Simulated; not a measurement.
# VCl2, a composed functional: a self-consistent calculation at fixed positions

Program: an electronic-structure code (development build), plane waves with its own PAW datasets. The cell is a known structure type with other elements put in, at an estimated volume. It was generated, and needn't be a real material.

## Input

Lengths are in Å, energies in eV and positions fractional. Keys for the starting density, mixing and convergence are left out.

```yaml
crystal:
  lattice:
    - [0.01440369, -1.87823723, 3.0470595]
    - [1.02740151, -1.57239636, -3.0470595]
    - [5.20802689, 1.57239636, 3.0470595]
  atoms:
    - { symbol: V, position: [0.0, 0.0, 0.0] }
    - { symbol: Cl, position: [0.75, 0.25, 0.75] }
    - { symbol: Cl, position: [0.25, 0.75, 0.25] }
kpoints:
  mp_grid: { grid: [6, 6, 3], shift: [0.5, 0.5, 0.5] }
magnetization:
  spin_polarized: false
scf:
  occupations: { method: gaussian, width: 0.0133 }
  lower_state_search: "off"
hamiltonian:
  pseudopotentials: { kind: paw }
  xc: { exchange: { pbe: 0.81, rpw86: 0.19 }, correlation: vwn5 }
basis:
  ecutwfc: 420
```

## Result

- Free energy: -5145.1884 eV per cell, -1715.0628 eV per atom (its zero depends on the PAW datasets)
- Energy extrapolated to zero smearing: -5145.1880 eV per cell
- Valence electrons: 27
- k-points at the start of the run: 33
- Spin: not polarised

Electrons near each atom are the smooth valence density's integral over a sphere (radii in Å: V 1.40, Cl 1.28). The spheres may overlap, only waves up to 11 Å⁻¹ are summed, and the values aren't ionic charges.

| Atom | Electrons |
|---|---|
| V 1 | 11.86 |
| Cl 2 | 6.27 |
| Cl 3 | 6.27 |

Long-wave Fourier components of the smooth valence density, as the integral over the cell of the density times exp(-iG·r), in electrons:

| h k l | d, Å | Re | Im |
|---|---|---|---|
| 0 0 1 | 5.881 | 11.2 | 0.00 |
| 0 1 0 | 3.066 | 8.46 | 0.00 |
| 1 0 0 | 3.066 | 8.46 | 0.00 |
| 1 -1 1 | 3.047 | 8.41 | 0.00 |
| 0 0 2 | 2.941 | 1.38 | 0.00 |
| 0 1 -1 | 2.937 | 1.39 | 0.00 |
| 1 0 1 | 2.937 | 1.39 | 0.00 |
| 1 -1 0 | 2.917 | 1.41 | 0.00 |
| 0 1 1 | 2.543 | 12.7 | 0.00 |
| 1 0 -1 | 2.543 | 12.7 | 0.00 |
| 1 -1 2 | 2.534 | 12.6 | 0.00 |
| 0 1 -2 | 2.336 | 6.74 | 0.00 |
| 1 0 2 | 2.336 | 6.74 | 0.00 |
| 1 -1 -1 | 2.324 | 6.71 | 0.00 |

This state isn't known to be the ground state.
